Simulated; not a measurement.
# Sn2Cl4, r2SCAN: a self-consistent calculation at fixed positions

Program: an electronic-structure code (development build), plane waves with its own PAW datasets. The cell is a known structure type with other elements put in, at an estimated volume. It was generated, and needn't be a real material.

## Input

Lengths are in Å, energies in eV and positions fractional. Keys for the starting density, mixing and convergence are left out.

```yaml
crystal:
  lattice:
    - [6.35958, 0.0, 0.0]
    - [0.0, 6.647343, 0.0]
    - [0.0, 0.0, 4.191759]
  atoms:
    - { symbol: Sn, position: [0.0, 0.0, 0.0] }
    - { symbol: Sn, position: [0.5, 0.5, 0.5] }
    - { symbol: Cl, position: [0.2636, 0.3417, 0.0] }
    - { symbol: Cl, position: [0.7364, 0.6583, 0.0] }
    - { symbol: Cl, position: [0.7636, 0.1583, 0.5] }
    - { symbol: Cl, position: [0.2364, 0.8417, 0.5] }
kpoints:
  mp_grid: { grid: [3, 3, 4], shift: [0.0, 0.0, 0.5] }
magnetization:
  spin_polarized: false
scf:
  occupations: { method: fermi_dirac }
  lower_state_search: "off"
hamiltonian:
  pseudopotentials: { kind: paw }
  xc: r2scan
basis:
  ecutwfc: 500
```

## Result

- Free energy: -16417.7979 eV per cell, -2736.2997 eV per atom (its zero depends on the PAW datasets)
- Energy extrapolated to zero smearing: -16417.7979 eV per cell
- Valence electrons: 56
- k-points at the start of the run: 8
- Spin: not polarised

Electrons near each atom are the smooth valence density's integral over a sphere (radii in Å: Sn 1.40, Cl 1.28). The spheres may overlap, only waves up to 11 Å⁻¹ are summed, and the values aren't ionic charges.

| Atom | Electrons |
|---|---|
| Sn 1 | 11.94 |
| Sn 2 | 11.94 |
| Cl 3 | 6.22 |
| Cl 4 | 6.22 |
| Cl 5 | 6.22 |
| Cl 6 | 6.22 |

Long-wave Fourier components of the smooth valence density, as its integral over the cell times exp(-iG·r), in electrons:

| h k l | d, Å | Re | Im |
|---|---|---|---|
| 1 1 0 | 4.595 | 22.0 | 0.00 |
| 1 -1 0 | 4.595 | 22.0 | 0.00 |
| 0 1 1 | 3.546 | 8.87 | 0.00 |
| 0 1 -1 | 3.546 | 8.87 | 0.00 |
| 1 0 1 | 3.500 | 16.6 | 0.00 |
| 1 0 -1 | 3.500 | 16.6 | 0.00 |
| 0 2 0 | 3.324 | 11.0 | 0.00 |
| 2 0 0 | 3.180 | 2.06 | 0.00 |
| 1 1 1 | 3.097 | -12.3 | 0.00 |
| 1 1 -1 | 3.097 | -12.3 | 0.00 |
| 1 -1 1 | 3.097 | 12.3 | 0.00 |
| 1 -1 -1 | 3.097 | 12.3 | 0.00 |
| 1 2 0 | 2.946 | 12.4 | 0.00 |
| 1 -2 0 | 2.946 | -12.4 | 0.00 |

This state isn't known to be the ground state.
